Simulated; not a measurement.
# Zn2Cr4S8, PBE +U: a self-consistent calculation at fixed positions

Program: an electronic-structure code (development build), plane waves with its own PAW datasets. The cell matches entry 9006521 of the Crystallography Open Database, at 0.993 times its volume per atom.

## Input

Lengths are in Å, energies in eV and positions fractional. Keys for the starting density, mixing and convergence are left out.

```yaml
crystal:
  lattice:
    - [0.0, 4.97493465, 4.97493465]
    - [4.97493465, 0.0, 4.97493465]
    - [4.97493465, 4.97493465, 0.0]
  atoms:
    - { symbol: Zn, position: [0.125, 0.125, 0.125] }
    - { symbol: Zn, position: [0.875, 0.875, 0.875] }
    - { symbol: Cr, position: [0.5, 0.5, 0.5] }
    - { symbol: Cr, position: [0.0, 0.5, 0.5] }
    - { symbol: Cr, position: [0.5, 0.5, 0.0] }
    - { symbol: Cr, position: [0.5, 0.0, 0.5] }
    - { symbol: S, position: [0.25958, 0.25958, 0.25958] }
    - { symbol: S, position: [0.27874, 0.74042, 0.74042] }
    - { symbol: S, position: [0.25958, 0.25958, 0.72126] }
    - { symbol: S, position: [0.74042, 0.27874, 0.74042] }
    - { symbol: S, position: [0.72126, 0.25958, 0.25958] }
    - { symbol: S, position: [0.74042, 0.74042, 0.74042] }
    - { symbol: S, position: [0.25958, 0.72126, 0.25958] }
    - { symbol: S, position: [0.74042, 0.74042, 0.27874] }
kpoints:
  mp_grid: { grid: [3, 3, 3], shift: [0.0, 0.0, 0.0] }
magnetization:
  spin_polarized: true
scf:
  occupations: { method: fermi_dirac }
hamiltonian:
  pseudopotentials: { kind: paw }
  xc: pbe
  hubbard:
    projectors: all-electron-ortho-atomic
    sites: [{ species: Cr, l: d, u_eff: 6.09 }]
basis:
  ecutwfc: 420
```

## Result

- Free energy: -27362.6492 eV per cell, -1954.4749 eV per atom (its zero depends on the PAW datasets)
- Energy extrapolated to zero smearing: -27362.6473 eV per cell
- Valence electrons: 128
- k-points at the start of the run: 4
- Spin: collinear
- Total spin moment of the cell: about 12.0 μB

Electrons near each atom are the smooth valence density's integral over a sphere (radii in Å: Zn 1.40, Cr 1.40, S 1.32). The spheres may overlap, only waves up to 11 Å⁻¹ are summed, and the values aren't ionic charges. The spin moments are the program's own, from other spheres that don't overlap.

| Atom | Electrons | Spin moment, μB |
|---|---|---|
| Zn 1 | 11.50 | -0.01 |
| Zn 2 | 11.50 | -0.01 |
| Cr 3 | 13.46 | 3.09 |
| Cr 4 | 13.46 | 3.09 |
| Cr 5 | 13.46 | 3.09 |
| Cr 6 | 13.46 | 3.09 |
| S 7 | 5.51 | -0.20 |
| S 8 | 5.51 | -0.20 |
| S 9 | 5.51 | -0.20 |
| S 10 | 5.51 | -0.20 |
| S 11 | 5.51 | -0.20 |
| S 12 | 5.51 | -0.20 |
| S 13 | 5.51 | -0.20 |
| S 14 | 5.51 | -0.20 |

Long-wave Fourier components of the smooth valence density, as its integral over the cell times exp(-iG·r), in electrons:

| h k l | d, Å | Re | Im |
|---|---|---|---|
| 0 0 1 | 5.745 | -12.9 | 0.00 |
| 0 1 0 | 5.745 | -12.9 | 0.00 |
| 1 0 0 | 5.745 | -12.9 | 0.00 |
| 1 1 1 | 5.745 | 12.9 | 0.00 |
| 0 1 -1 | 3.518 | 18.4 | 0.00 |
| 1 0 -1 | 3.518 | 18.4 | 0.00 |
| 1 1 2 | 3.518 | -18.4 | 0.00 |
| 1 -1 0 | 3.518 | 18.4 | 0.00 |
| 1 2 1 | 3.518 | -18.4 | 0.00 |
| 2 1 1 | 3.518 | -18.4 | 0.00 |
| 0 1 2 | 3.000 | -29.9 | 0.00 |
| 0 2 1 | 3.000 | -29.9 | 0.00 |
| 1 0 2 | 3.000 | -29.9 | 0.00 |
| 1 1 -1 | 3.000 | 29.9 | 0.00 |

This state isn't known to be the ground state.
